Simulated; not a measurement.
# Sr2MnO4, PBE +U: a self-consistent calculation at fixed positions

Program: an electronic-structure code (development build), plane waves with its own PAW datasets. The cell is a slab in vacuum. It was generated, and needn't be a real material.

## Input

Lengths are in Å, energies in eV and positions fractional. Keys for the starting density, mixing and convergence are left out.

```yaml
crystal:
  lattice:
    - [3.813289, 0.0, 0.0]
    - [0.021074, -3.855395, 0.0]
    - [0.0, 0.0, 14.404528]
  atoms:
    - { symbol: Sr, position: [0.721036, 0.249402, 0.342562] }
    - { symbol: Sr, position: [0.738788, 0.251022, 0.089978] }
    - { symbol: Mn, position: [0.22674, 0.749171, 0.213759] }
    - { symbol: O, position: [0.231677, 0.263989, 0.217097] }
    - { symbol: O, position: [0.731004, 0.747041, 0.212787] }
    - { symbol: O, position: [0.266771, 0.759782, 0.076025] }
    - { symbol: O, position: [0.214019, 0.716872, 0.346816] }
kpoints:
  mp_grid: { grid: [5, 5, 1], shift: [0.0, 0.0, 0.0] }
magnetization:
  spin_polarized: true
scf:
  occupations: { method: fermi_dirac }
hamiltonian:
  pseudopotentials: { kind: paw }
  xc: pbe
  hubbard:
    projectors: all-electron-ortho-atomic
    sites: [{ species: Mn, l: d, u_eff: 5.49 }]
basis:
  ecutwfc: 420
```

## Result

- Free energy: -13259.4614 eV per cell, -1894.2088 eV per atom (its zero depends on the PAW datasets)
- Energy extrapolated to zero smearing: -13259.4194 eV per cell
- Valence electrons: 59
- k-points at the start of the run: 13
- Spin: collinear
- Total spin moment of the cell: about 3.1 μB

Electrons near each atom are the smooth valence density's integral over a sphere (radii in Å: Sr 1.40, Mn 1.40, O 0.95). The spheres may overlap, only waves up to 11 Å⁻¹ are summed, and the values aren't ionic charges. The spin moments are the program's own, from other spheres that don't overlap.

| Atom | Electrons | Spin moment, μB |
|---|---|---|
| Sr 1 | 8.06 | 0.01 |
| Sr 2 | 8.07 | 0.01 |
| Mn 3 | 15.57 | 2.96 |
| O 4 | 5.74 | -0.09 |
| O 5 | 5.75 | -0.08 |
| O 6 | 5.58 | -0.12 |
| O 7 | 5.61 | -0.10 |

Eigenvalues of the Hubbard occupation matrices (spin up; spin down):

- Mn 3 3d: 0.59 0.64 0.99 0.99 1.00; 0.10 0.10 0.10 0.23 0.28

Long-wave Fourier components of the smooth valence density, as its integral over the cell times exp(-iG·r), in electrons:

| h k l | d, Å | Re | Im |
|---|---|---|---|
| 0 0 1 | 14.405 | 10.7 | -46.8 |
| 0 0 2 | 7.202 | -21.3 | -10.2 |
| 0 0 3 | 4.801 | -2.35 | 3.19 |
| 0 1 0 | 3.855 | -1.38 | 10.0 |
| 1 0 0 | 3.813 | 0.79 | -9.94 |
| 0 1 1 | 3.724 | 10.2 | 3.97 |
| 0 1 -1 | 3.724 | -8.79 | 1.34 |
| 1 0 1 | 3.686 | -10.1 | -3.50 |
| 1 0 -1 | 3.686 | 8.93 | -1.11 |
| 0 0 4 | 3.601 | 0.06 | -0.13 |
| 0 1 2 | 3.399 | 5.52 | -9.39 |
| 0 1 -2 | 3.399 | -3.48 | -7.56 |
| 1 0 2 | 3.370 | -5.73 | 8.85 |
| 1 0 -2 | 3.370 | 2.03 | 8.33 |

This state isn't known to be the ground state.
